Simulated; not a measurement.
# Fe2F6, LDA: a self-consistent calculation at fixed positions

Program: an electronic-structure code (development build), plane waves with its own PAW datasets. The cell is strained, with displaced atoms. It was generated, and needn't be a real material.

## Input

Lengths are in Å, energies in eV and positions fractional. Keys for the starting density, mixing and convergence are left out.

```yaml
crystal:
  lattice:
    - [5.061459, -0.002554, 0.000126]
    - [-2.531354, 1.471381, 4.535331]
    - [2.532942, -4.38498, -0.008553]
  atoms:
    - { symbol: Fe, position: [0.961864, 0.022667, 0.02288], spin: 4, spin_axis: [0.75594, -0.65464, -0.00127] }
    - { symbol: Fe, position: [0.481433, 0.452212, 0.481497], spin: 4, spin_axis: [-0.00022, 1.0, 0.00196] }
    - { symbol: F, position: [0.090104, 0.237161, 0.768739] }
    - { symbol: F, position: [0.742516, 0.231493, 0.369691] }
    - { symbol: F, position: [0.347559, 0.300631, 0.188032] }
    - { symbol: F, position: [0.825191, 0.756091, 0.271259] }
    - { symbol: F, position: [0.24619, 0.726934, 0.620321] }
    - { symbol: F, position: [0.639772, 0.787488, 0.949689] }
kpoints:
  mp_grid: { grid: [4, 4, 4], shift: [0.5, 0.0, 0.5] }
magnetization:
  noncollinear: true
  spin_orbit: false
scf:
  occupations: { method: fermi_dirac, width: 0.0878 }
hamiltonian:
  pseudopotentials: { kind: paw }
  xc: lda
basis:
  ecutwfc: 420
```

## Result

- Free energy: -13599.6376 eV per cell, -1699.9547 eV per atom (its zero depends on the PAW datasets)
- Energy extrapolated to zero smearing: -13599.6340 eV per cell
- Valence electrons: 74
- k-points at the start of the run: 32
- Spin: spinor wavefunctions
- Total spin moment of the cell: about (0.0, 0.0, 0.0) μB

Electrons near each atom are the smooth valence density's integral over a sphere (radii in Å: Fe 1.40, F 0.96). The spheres may overlap, only waves up to 11 Å⁻¹ are summed, and the values aren't ionic charges. The spin moments are the program's own, under a smooth weight round each atom that overlaps its neighbours', so an atom can show some of a neighbour's spin and they needn't add up to the total.

| Atom | Electrons | Spin moment (x, y, z), μB |
|---|---|---|
| Fe 1 | 17.41 | 1.50, -3.39, -0.01 |
| Fe 2 | 16.59 | -1.52, 3.43, 0.01 |
| F 3 | 6.72 | 0.07, -0.16, 0.00 |
| F 4 | 6.79 | 0.09, -0.20, 0.00 |
| F 5 | 6.81 | -0.24, 0.55, 0.00 |
| F 6 | 6.68 | -0.02, 0.04, 0.00 |
| F 7 | 6.64 | -0.06, 0.12, 0.00 |
| F 8 | 6.79 | 0.29, -0.66, 0.00 |

Long-wave Fourier components of the smooth valence density, as its integral over the cell times exp(-iG·r), in electrons:

| h k l | d, Å | Re | Im |
|---|---|---|---|
| 0 1 0 | 4.532 | 0.53 | -5.44 |
| 1 -1 1 | 4.176 | 2.91 | 2.00 |
| 1 0 0 | 4.173 | 0.17 | 3.41 |
| 0 0 1 | 4.167 | -0.69 | -7.37 |
| 0 1 -1 | 3.691 | 28.6 | 2.50 |
| 1 0 1 | 3.682 | 30.4 | 10.4 |
| 1 -1 0 | 3.680 | 29.7 | 8.74 |
| 1 -2 1 | 2.689 | 13.6 | 2.38 |
| 1 1 0 | 2.688 | 15.6 | 6.84 |
| 0 1 1 | 2.681 | 17.2 | 3.81 |
| 1 -1 2 | 2.532 | 8.64 | 4.17 |
| 2 -1 1 | 2.531 | 4.34 | 6.64 |
| 1 0 -1 | 2.530 | 6.67 | 1.42 |
| 0 2 -1 | 2.315 | -1.04 | -3.68 |

This state isn't known to be the ground state.
